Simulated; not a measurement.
# Mn2Au, a composed functional: a self-consistent calculation at fixed positions

Program: an electronic-structure code (development build), plane waves with its own PAW datasets. The cell matches entry 2310077 of the Crystallography Open Database, at 1.038 times its volume per atom.

## Input

Lengths are in Å, energies in eV and positions fractional. Keys for the starting density, mixing and convergence are left out.

```yaml
crystal:
  lattice:
    - [-1.6850837, 1.6850837, 4.32359668]
    - [1.6850837, -1.6850837, 4.32359668]
    - [1.6850837, 1.6850837, -4.32359668]
  atoms:
    - { symbol: Mn, position: [0.333, 0.333, 0.0] }
    - { symbol: Mn, position: [0.667, 0.667, 0.0] }
    - { symbol: Au, position: [0.0, 0.0, 0.0] }
kpoints:
  mp_grid: { grid: [6, 6, 7], shift: [0.0, 0.0, 0.0] }
magnetization:
  spin_polarized: false
scf:
  occupations: { method: fermi_dirac, width: 0.0377 }
  lower_state_search: "off"
hamiltonian:
  pseudopotentials: { kind: paw }
  xc: { exchange: r2scan, correlation: pbesol }
basis:
  ecutwfc: 500
```

## Result

- Free energy: -20988.9917 eV per cell, -6996.3306 eV per atom (its zero depends on the PAW datasets)
- Energy extrapolated to zero smearing: -20988.9798 eV per cell
- Valence electrons: 49
- k-points at the start of the run: 76
- Spin: not polarised

Electrons near each atom are the smooth valence density's integral over a sphere (radii in Å: Mn 1.40, Au 1.40). The spheres may overlap, only waves up to 11 Å⁻¹ are summed, and the values aren't ionic charges.

| Atom | Electrons |
|---|---|
| Mn 1 | 14.18 |
| Mn 2 | 14.18 |
| Au 3 | 17.91 |

Long-wave Fourier components of the smooth valence density, as its integral over the cell times exp(-iG·r), in electrons:

| h k l | d, Å | Re | Im |
|---|---|---|---|
| 1 1 -1 | 4.324 | 2.43 | 0.00 |
| 0 1 0 | 3.140 | 1.58 | 0.00 |
| 0 1 -1 | 3.140 | 1.58 | 0.00 |
| 1 0 0 | 3.140 | 1.58 | 0.00 |
| 1 0 -1 | 3.140 | 1.58 | 0.00 |
| 1 -1 0 | 2.383 | 26.7 | 0.00 |
| 0 0 1 | 2.383 | 26.7 | 0.00 |
| 1 2 -2 | 2.191 | 24.4 | 0.00 |
| 1 2 -1 | 2.191 | 24.4 | 0.00 |
| 2 1 -2 | 2.191 | 24.4 | 0.00 |
| 2 1 -1 | 2.191 | 24.4 | 0.00 |
| 2 2 -2 | 2.162 | 0.23 | 0.00 |
| 1 1 -2 | 2.087 | -0.27 | 0.00 |
| 2 0 -1 | 2.087 | -0.27 | 0.00 |

This state isn't known to be the ground state.
